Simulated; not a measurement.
# Si4Er2C4, PBE: a self-consistent calculation at fixed positions

Program: an electronic-structure code (development build), plane waves with its own PAW datasets. The cell is a known structure type with other elements put in, then strained and with its atoms displaced. It was generated, and needn't be a real material.

## Input

Lengths are in Å, energies in eV and positions fractional. Keys for the starting density, mixing and convergence are left out.

```yaml
crystal:
  lattice:
    - [6.055297, 0.007562, 0.00396]
    - [0.007562, 6.056409, 0.003822]
    - [0.002604, 0.002513, 3.996704]
  atoms:
    - { symbol: Si, position: [0.351831, 0.863228, 0.496254] }
    - { symbol: Si, position: [0.139224, 0.354364, 0.497509] }
    - { symbol: Si, position: [0.626744, 0.130516, 0.503079] }
    - { symbol: Si, position: [0.868968, 0.634624, 0.502781] }
    - { symbol: Er, position: [0.006081, 0.002506, 0.984656] }
    - { symbol: Er, position: [0.498734, 0.505606, 0.024795] }
    - { symbol: C, position: [0.164681, 0.666638, 0.517326] }
    - { symbol: C, position: [0.336917, 0.150015, 0.508002] }
    - { symbol: C, position: [0.835013, 0.336866, 0.492227] }
    - { symbol: C, position: [0.67203, 0.841238, 0.511257] }
kpoints:
  mp_grid: { grid: [3, 3, 5], shift: [0.5, 0.5, 0.5] }
magnetization:
  spin_polarized: false
scf:
  occupations: { method: fermi_dirac }
  lower_state_search: "off"
hamiltonian:
  pseudopotentials: { kind: paw }
  xc: pbe
basis:
  ecutwfc: 420
```

## Result

- Free energy: -27716.0835 eV per cell, -2771.6083 eV per atom (its zero depends on the PAW datasets)
- Energy extrapolated to zero smearing: -27715.5998 eV per cell
- Valence electrons: 76
- k-points at the start of the run: 23
- Spin: not polarised

Electrons near each atom are the smooth valence density's integral over a sphere (radii in Å: Si 1.40, Er 1.40, C 1.06). The spheres may overlap, only waves up to 11 Å⁻¹ are summed, and the values aren't ionic charges.

| Atom | Electrons |
|---|---|
| Si 1 | 4.94 |
| Si 2 | 4.61 |
| Si 3 | 4.85 |
| Si 4 | 4.78 |
| Er 5 | 20.07 |
| Er 6 | 20.05 |
| C 7 | 4.23 |
| C 8 | 4.31 |
| C 9 | 4.12 |
| C 10 | 4.14 |

Long-wave Fourier components of the smooth valence density, as its integral over the cell times exp(-iG·r), in electrons:

| h k l | d, Å | Re | Im |
|---|---|---|---|
| 0 1 0 | 6.056 | 0.60 | 0.49 |
| 1 0 0 | 6.055 | 0.17 | -1.16 |
| 1 1 0 | 4.287 | 27.9 | -1.46 |
| 1 -1 0 | 4.277 | 27.7 | -0.09 |
| 0 0 1 | 3.997 | 14.2 | -0.48 |
| 0 1 1 | 3.338 | -0.60 | 4.25 |
| 1 0 1 | 3.338 | 0.27 | 3.25 |
| 0 1 -1 | 3.334 | -0.02 | -3.85 |
| 1 0 -1 | 3.334 | -0.24 | -4.51 |
| 0 2 0 | 3.028 | 24.4 | -1.56 |
| 2 0 0 | 3.028 | 23.7 | -0.78 |
| 1 1 1 | 2.926 | 32.2 | -2.21 |
| 1 1 -1 | 2.921 | 32.9 | -0.09 |
| 1 -1 1 | 2.920 | 32.8 | -0.22 |

This state isn't known to be the ground state.
